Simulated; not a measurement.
# Fe4Zn2S8, r2SCAN: a self-consistent calculation at fixed positions

Program: an electronic-structure code (development build), plane waves with its own PAW datasets. The cell is a known structure type with other elements put in, then strained and with its atoms displaced. It was generated, and needn't be a real material.

## Input

Lengths are in Å, energies in eV and positions fractional. Keys for the starting density, mixing and convergence are left out.

```yaml
crystal:
  lattice:
    - [-0.175165, 4.926763, 4.847474]
    - [4.979843, -0.134045, 4.806354]
    - [4.96478, 4.870581, -0.118983]
  atoms:
    - { symbol: Fe, position: [0.946093, 0.017656, 0.058455] }
    - { symbol: Fe, position: [0.54134, 0.976237, 0.968952] }
    - { symbol: Fe, position: [0.982409, 0.97951, 0.452201] }
    - { symbol: Fe, position: [0.01395, 0.508953, 0.027273] }
    - { symbol: Zn, position: [0.35244, 0.355205, 0.398625] }
    - { symbol: Zn, position: [0.661882, 0.674685, 0.575769] }
    - { symbol: S, position: [0.211589, 0.291562, 0.220242] }
    - { symbol: S, position: [0.194051, 0.773957, 0.793089] }
    - { symbol: S, position: [0.226491, 0.199205, 0.79363] }
    - { symbol: S, position: [0.753499, 0.205723, 0.761021] }
    - { symbol: S, position: [0.800477, 0.183538, 0.267629] }
    - { symbol: S, position: [0.711994, 0.774317, 0.761094] }
    - { symbol: S, position: [0.254598, 0.790045, 0.242322] }
    - { symbol: S, position: [0.715199, 0.772968, 0.207278] }
kpoints:
  mp_grid: { grid: [3, 3, 3], shift: [0.0, 0.0, 0.5] }
magnetization:
  spin_polarized: false
scf:
  occupations: { method: fermi_dirac }
  lower_state_search: "off"
hamiltonian:
  pseudopotentials: { kind: paw }
  xc: r2scan
basis:
  ecutwfc: 500
```

## Result

- Free energy: -31840.7864 eV per cell, -2274.3419 eV per atom (its zero depends on the PAW datasets)
- Energy extrapolated to zero smearing: -31840.6205 eV per cell
- Valence electrons: 136
- k-points at the start of the run: 14
- Spin: not polarised

Electrons near each atom are the smooth valence density's integral over a sphere (radii in Å: Fe 1.40, Zn 1.40, S 1.32). The spheres may overlap, only waves up to 11 Å⁻¹ are summed, and the values aren't ionic charges.

| Atom | Electrons |
|---|---|
| Fe 1 | 16.27 |
| Fe 2 | 16.45 |
| Fe 3 | 16.45 |
| Fe 4 | 16.08 |
| Zn 5 | 11.38 |
| Zn 6 | 11.71 |
| S 7 | 5.65 |
| S 8 | 5.26 |
| S 9 | 5.35 |
| S 10 | 5.33 |
| S 11 | 6.33 |
| S 12 | 5.79 |
| S 13 | 5.47 |
| S 14 | 5.67 |

Long-wave Fourier components of the smooth valence density, as its integral over the cell times exp(-iG·r), in electrons:

| h k l | d, Å | Re | Im |
|---|---|---|---|
| 1 0 0 | 5.839 | 19.2 | 9.29 |
| 0 1 0 | 5.777 | 23.9 | 4.96 |
| 0 0 1 | 5.757 | 15.2 | -10.5 |
| 1 1 1 | 5.574 | -11.7 | -7.30 |
| 0 1 1 | 5.055 | -0.03 | -1.81 |
| 1 0 1 | 4.963 | 1.05 | -10.9 |
| 1 1 0 | 4.884 | -8.39 | 9.73 |
| 1 -1 0 | 3.611 | 18.7 | 16.1 |
| 1 0 -1 | 3.571 | 15.8 | 13.6 |
| 0 1 -1 | 3.510 | 16.2 | 0.15 |
| 1 1 2 | 3.475 | -22.1 | 9.44 |
| 1 2 1 | 3.457 | -14.5 | -19.2 |
| 2 1 1 | 3.452 | -13.4 | -1.10 |
| 1 -1 -1 | 3.090 | -40.4 | 17.4 |

This state isn't known to be the ground state.
